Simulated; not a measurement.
# Cd6Nb8, PBE +U: a self-consistent calculation at fixed positions

Program: an electronic-structure code (development build), plane waves with its own PAW datasets. The cell is a known structure type with other elements put in, at an estimated volume. It was generated, and needn't be a real material.

## Input

Lengths are in Å, energies in eV and positions fractional. Keys for the starting density, mixing and convergence are left out.

```yaml
crystal:
  lattice:
    - [0.0, 3.621335, 0.0]
    - [7.324804, -1.810668, 0.0]
    - [1.798831, 0.0, -9.685781]
  atoms:
    - { symbol: Cd, position: [0.06945, 0.1389, 0.73377] }
    - { symbol: Cd, position: [0.93055, 0.8611, 0.26623] }
    - { symbol: Nb, position: [0.0, 0.0, 0.0], spin: 1.0 }
    - { symbol: Cd, position: [0.82122, 0.64244, 0.65173] }
    - { symbol: Cd, position: [0.17878, 0.35756, 0.34827] }
    - { symbol: Nb, position: [0.0, 0.0, 0.5], spin: 1.0 }
    - { symbol: Nb, position: [0.4382, 0.8764, 0.72691], spin: 1.0 }
    - { symbol: Nb, position: [0.5618, 0.1236, 0.27309], spin: 1.0 }
    - { symbol: Nb, position: [0.22512, 0.45024, 0.82253], spin: 1.0 }
    - { symbol: Nb, position: [0.77488, 0.54976, 0.17747], spin: 1.0 }
    - { symbol: Cd, position: [0.35916, 0.71832, 0.98957] }
    - { symbol: Cd, position: [0.64084, 0.28168, 0.01043] }
    - { symbol: Nb, position: [0.65796, 0.31592, 0.5556], spin: 1.0 }
    - { symbol: Nb, position: [0.34204, 0.68408, 0.4444], spin: 1.0 }
kpoints:
  mp_grid: { grid: [5, 3, 2], shift: [0.5, 0.0, 0.0] }
magnetization:
  spin_polarized: true
scf:
  occupations: { method: fermi_dirac }
hamiltonian:
  pseudopotentials: { kind: paw }
  xc: pbe
  hubbard:
    sites: [{ species: Nb, l: d, u_eff: 1.62 }]
    projectors: all-electron-ortho-atomic
basis:
  ecutwfc: 420
```

## Result

- Free energy: -85915.3696 eV per cell, -6136.8121 eV per atom (its zero depends on the PAW datasets)
- Energy extrapolated to zero smearing: -85915.1941 eV per cell
- Valence electrons: 224
- k-points at the start of the run: 16
- Spin: collinear, with every site's spin moment under 0.01 μB

Electrons near each atom are the smooth valence density's integral over a sphere (radii in Å: Cd 1.40, Nb 1.40). The spheres may overlap, only waves up to 11 Å⁻¹ are summed, and the values aren't ionic charges.

| Atom | Electrons |
|---|---|
| Cd 1 | 19.44 |
| Cd 2 | 19.44 |
| Nb 3 | 11.32 |
| Cd 4 | 19.43 |
| Cd 5 | 19.43 |
| Nb 6 | 11.55 |
| Nb 7 | 11.47 |
| Nb 8 | 11.47 |
| Nb 9 | 11.36 |
| Nb 10 | 11.36 |
| Cd 11 | 19.18 |
| Cd 12 | 19.18 |
| Nb 13 | 11.34 |
| Nb 14 | 11.34 |

Long-wave Fourier components of the smooth valence density, as its integral over the cell times exp(-iG·r), in electrons:

| h k l | d, Å | Re | Im |
|---|---|---|---|
| 0 0 1 | 9.686 | -3.54 | 0.00 |
| 0 1 0 | 7.202 | 1.58 | 0.00 |
| 0 1 1 | 6.362 | 0.28 | 0.00 |
| 0 1 -1 | 5.332 | 0.51 | 0.00 |
| 0 0 2 | 4.843 | -6.85 | 0.00 |
| 0 1 2 | 4.409 | 3.05 | 0.00 |
| 0 1 -2 | 3.717 | -20.3 | 0.00 |
| 0 2 0 | 3.601 | -20.6 | 0.00 |
| 0 2 1 | 3.596 | 18.0 | 0.00 |
| 1 0 0 | 3.512 | 15.9 | 0.00 |
| 1 -1 0 | 3.512 | 15.9 | 0.00 |
| 1 -1 -1 | 3.350 | -9.98 | 0.00 |
| 1 0 1 | 3.350 | -9.97 | 0.00 |
| 1 0 -1 | 3.256 | -24.0 | 0.00 |

This state isn't known to be the ground state.
